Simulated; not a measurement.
# Co6B2, r2SCANh: a self-consistent calculation at fixed positions

Program: an electronic-structure code (development build), plane waves with its own PAW datasets. The cell is a known structure type with other elements put in, then strained and with its atoms displaced. It was generated, and needn't be a real material.

## Input

Lengths are in Å, energies in eV and positions fractional. Keys for the starting density, mixing and convergence are left out.

```yaml
crystal:
  lattice:
    - [4.304651, -0.005384, -0.006222]
    - [-0.005384, 4.26583, 0.009842]
    - [-0.006222, 0.009842, 4.309088]
  atoms:
    - { symbol: Co, position: [0.260504, 0.000941, 0.47895] }
    - { symbol: Co, position: [0.507045, 0.747463, 0.019811] }
    - { symbol: Co, position: [0.793818, 0.957208, 0.39567] }
    - { symbol: Co, position: [0.49157, 0.219305, 0.062377] }
    - { symbol: Co, position: [0.964177, 0.476693, 0.688777] }
    - { symbol: Co, position: [0.974607, 0.544608, 0.212921] }
    - { symbol: B, position: [0.00445, 0.011588, 0.993428] }
    - { symbol: B, position: [0.518198, 0.538674, 0.523641] }
kpoints:
  mp_grid: { grid: [3, 3, 3], shift: [0, 0, 0] }
magnetization:
  spin_polarized: false
scf:
  occupations: { method: gaussian, width: 0.0206 }
hamiltonian:
  pseudopotentials: { kind: paw }
  xc: r2scanh
basis:
  ecutwfc: 500
```

## Result

The hybrid ran on the mesh above. Its free energy and density were then corrected to a 4×4×4 mesh, by adding the change that an r2SCAN run showed between the two meshes.

- Free energy: -31086.2200 eV per cell, -3885.7775 eV per atom (its zero depends on the PAW datasets)
- Valence electrons: 108
- k-points at the start of the run: 14
- Spin: not polarised

Electrons near each atom are the smooth valence density's integral over a sphere (radii in Å: Co 1.39, B 1.15). The spheres may overlap, only waves up to 11 Å⁻¹ are summed, and the values aren't ionic charges.

| Atom | Electrons |
|---|---|
| Co 1 | 17.33 |
| Co 2 | 17.50 |
| Co 3 | 17.94 |
| Co 4 | 17.43 |
| Co 5 | 17.26 |
| Co 6 | 17.60 |
| B 7 | 2.74 |
| B 8 | 2.65 |

Long-wave Fourier components of the smooth valence density, as the integral over the cell of the density times exp(-iG·r), in electrons:

| h k l | d, Å | Re | Im |
|---|---|---|---|
| 0 0 1 | 4.309 | -0.16 | -18.5 |
| 1 0 0 | 4.305 | 2.50 | 5.12 |
| 0 1 0 | 4.266 | 2.81 | 6.29 |
| 1 0 -1 | 3.050 | -30.3 | -1.54 |
| 1 0 1 | 3.041 | -20.4 | 5.59 |
| 0 1 1 | 3.038 | -11.7 | -10.5 |
| 1 -1 0 | 3.034 | -16.7 | -7.95 |
| 1 1 0 | 3.026 | -26.1 | -4.09 |
| 0 1 -1 | 3.025 | -19.7 | 9.61 |
| 1 -1 -1 | 2.487 | -0.49 | 6.94 |
| 1 1 1 | 2.478 | 12.7 | 5.76 |
| 1 1 -1 | 2.475 | -14.1 | 0.81 |
| 1 -1 1 | 2.474 | -5.22 | 0.22 |
| 0 0 2 | 2.155 | 14.1 | -9.03 |

This state isn't known to be the ground state. Spin polarisation was switched off, and a magnetic state may lie much lower.
